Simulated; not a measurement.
# VO2Li, r2SCAN: a self-consistent calculation at fixed positions

Program: an electronic-structure code (development build), plane waves with its own PAW datasets. The cell is strained, with displaced atoms. It was generated, and needn't be a real material.

## Input

Lengths are in Å, energies in eV and positions fractional. Keys for the starting density, mixing and convergence are left out.

```yaml
crystal:
  lattice:
    - [2.865632, -0.058421, 0.063668]
    - [-1.48341, 2.497351, -0.026572]
    - [-1.339177, 0.86247, 4.695501]
  atoms:
    - { symbol: V, position: [0.455623, 0.556493, 0.432853] }
    - { symbol: O, position: [0.199157, 0.708893, 0.71218] }
    - { symbol: O, position: [0.738492, 0.305978, 0.294161] }
    - { symbol: Li, position: [0.189866, 0.105604, 0.986656] }
kpoints:
  mp_grid: { grid: [7, 7, 4], shift: [0.5, 0.0, 0.5] }
magnetization:
  spin_polarized: false
scf:
  occupations: { method: fermi_dirac }
  lower_state_search: "off"
hamiltonian:
  pseudopotentials: { kind: paw }
  xc: r2scan
basis:
  ecutwfc: 500
```

## Result

- Free energy: -4261.4860 eV per cell, -1065.3715 eV per atom (its zero depends on the PAW datasets)
- Energy extrapolated to zero smearing: -4261.4375 eV per cell
- Valence electrons: 28
- k-points at the start of the run: 98
- Spin: not polarised

Electrons near each atom are the smooth valence density's integral over a sphere (radii in Å: V 1.40, O 0.95, Li 1.40). The spheres may overlap, only waves up to 11 Å⁻¹ are summed, and the values aren't ionic charges.

| Atom | Electrons |
|---|---|
| V 1 | 14.22 |
| O 2 | 5.76 |
| O 3 | 6.07 |
| Li 4 | 3.83 |

Long-wave Fourier components of the smooth valence density, as its integral over the cell times exp(-iG·r), in electrons:

| h k l | d, Å | Re | Im |
|---|---|---|---|
| 0 0 1 | 4.722 | -10.0 | -3.94 |
| 1 -1 -1 | 2.466 | -2.40 | -1.62 |
| 0 1 0 | 2.428 | -7.60 | 1.52 |
| 1 0 0 | 2.414 | -5.21 | -3.33 |
| 1 -1 0 | 2.403 | -0.24 | 1.49 |
| 0 0 2 | 2.361 | -0.38 | 5.71 |
| 0 1 1 | 2.333 | 1.90 | 0.00 |
| 1 0 -1 | 2.272 | 0.06 | -4.08 |
| 1 0 1 | 2.045 | 10.9 | 3.44 |
| 0 1 -1 | 2.019 | 11.4 | -5.26 |
| 1 -1 -2 | 2.018 | 11.4 | -0.84 |
| 1 -1 1 | 1.919 | -0.99 | -5.25 |
| 0 1 2 | 1.866 | 0.65 | -3.46 |
| 1 0 -2 | 1.809 | -2.00 | 1.72 |

This state isn't known to be the ground state.
